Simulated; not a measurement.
# KAg2AlS4, a composed functional: a self-consistent calculation at fixed positions

Program: an electronic-structure code (development build), plane waves with its own PAW datasets. The cell is a crystal's, with a point defect. It was generated, and needn't be a real material.

## Input

Lengths are in Å, energies in eV and positions fractional. Keys for the starting density, mixing and convergence are left out.

```yaml
crystal:
  lattice:
    - [-3.320016, 3.358453, 4.109172]
    - [3.333776, -3.346462, 4.110611]
    - [3.304727, 3.331172, -4.099415]
  atoms:
    - { symbol: K, position: [0.511939, 0.520959, 0.990876] }
    - { symbol: Ag, position: [0.737515, 0.221455, 0.479668] }
    - { symbol: Ag, position: [0.233355, 0.76578, 0.478773] }
    - { symbol: Al, position: [0.025365, 0.994422, 0.994369] }
    - { symbol: S, position: [0.320553, 0.293197, 0.35551] }
    - { symbol: S, position: [0.672357, 0.072567, 0.964355] }
    - { symbol: S, position: [0.960489, 0.989929, 0.644385] }
    - { symbol: S, position: [0.061256, 0.670703, 0.001528] }
kpoints:
  mp_grid: { grid: [4, 4, 4], shift: [0.0, 0.5, 0.5] }
magnetization:
  spin_polarized: false
scf:
  occupations: { method: fermi_dirac, width: 0.0984 }
  lower_state_search: "off"
hamiltonian:
  pseudopotentials: { kind: paw }
  xc: { exchange: r2scan, correlation: pbe }
basis:
  ecutwfc: 500
```

## Result

- Free energy: -20917.6122 eV per cell, -2614.7015 eV per atom (its zero depends on the PAW datasets)
- Energy extrapolated to zero smearing: -20917.5489 eV per cell
- Valence electrons: 74
- k-points at the start of the run: 32
- Spin: not polarised

Electrons near each atom are the smooth valence density's integral over a sphere (radii in Å: K 1.40, Ag 1.40, Al 1.40, S 1.32). The spheres may overlap, only waves up to 11 Å⁻¹ are summed, and the values aren't ionic charges.

| Atom | Electrons |
|---|---|
| K 1 | 7.84 |
| Ag 2 | 17.94 |
| Ag 3 | 17.92 |
| Al 4 | 3.46 |
| S 5 | 5.50 |
| S 6 | 5.30 |
| S 7 | 5.52 |
| S 8 | 5.47 |

Long-wave Fourier components of the smooth valence density, as its integral over the cell times exp(-iG·r), in electrons:

| h k l | d, Å | Re | Im |
|---|---|---|---|
| 1 0 0 | 5.196 | -0.39 | -0.42 |
| 0 1 -1 | 5.181 | -6.89 | 0.84 |
| 0 1 0 | 5.173 | 4.47 | -0.99 |
| 1 0 -1 | 5.156 | 0.06 | 0.19 |
| 1 -1 0 | 4.723 | -21.2 | -1.69 |
| 0 0 1 | 4.701 | -19.8 | -2.77 |
| 1 1 -1 | 4.110 | -23.8 | -1.75 |
| 1 -1 1 | 3.345 | 22.5 | 4.58 |
| 1 -1 -1 | 3.319 | 25.4 | -1.96 |
| 1 1 0 | 3.101 | 31.1 | 10.4 |
| 0 2 -1 | 3.101 | 28.8 | -12.9 |
| 2 0 -1 | 3.100 | 30.3 | -9.30 |
| 1 1 -2 | 3.087 | 32.3 | 4.21 |
| 2 -1 0 | 2.813 | -10.1 | -4.63 |

This state isn't known to be the ground state.
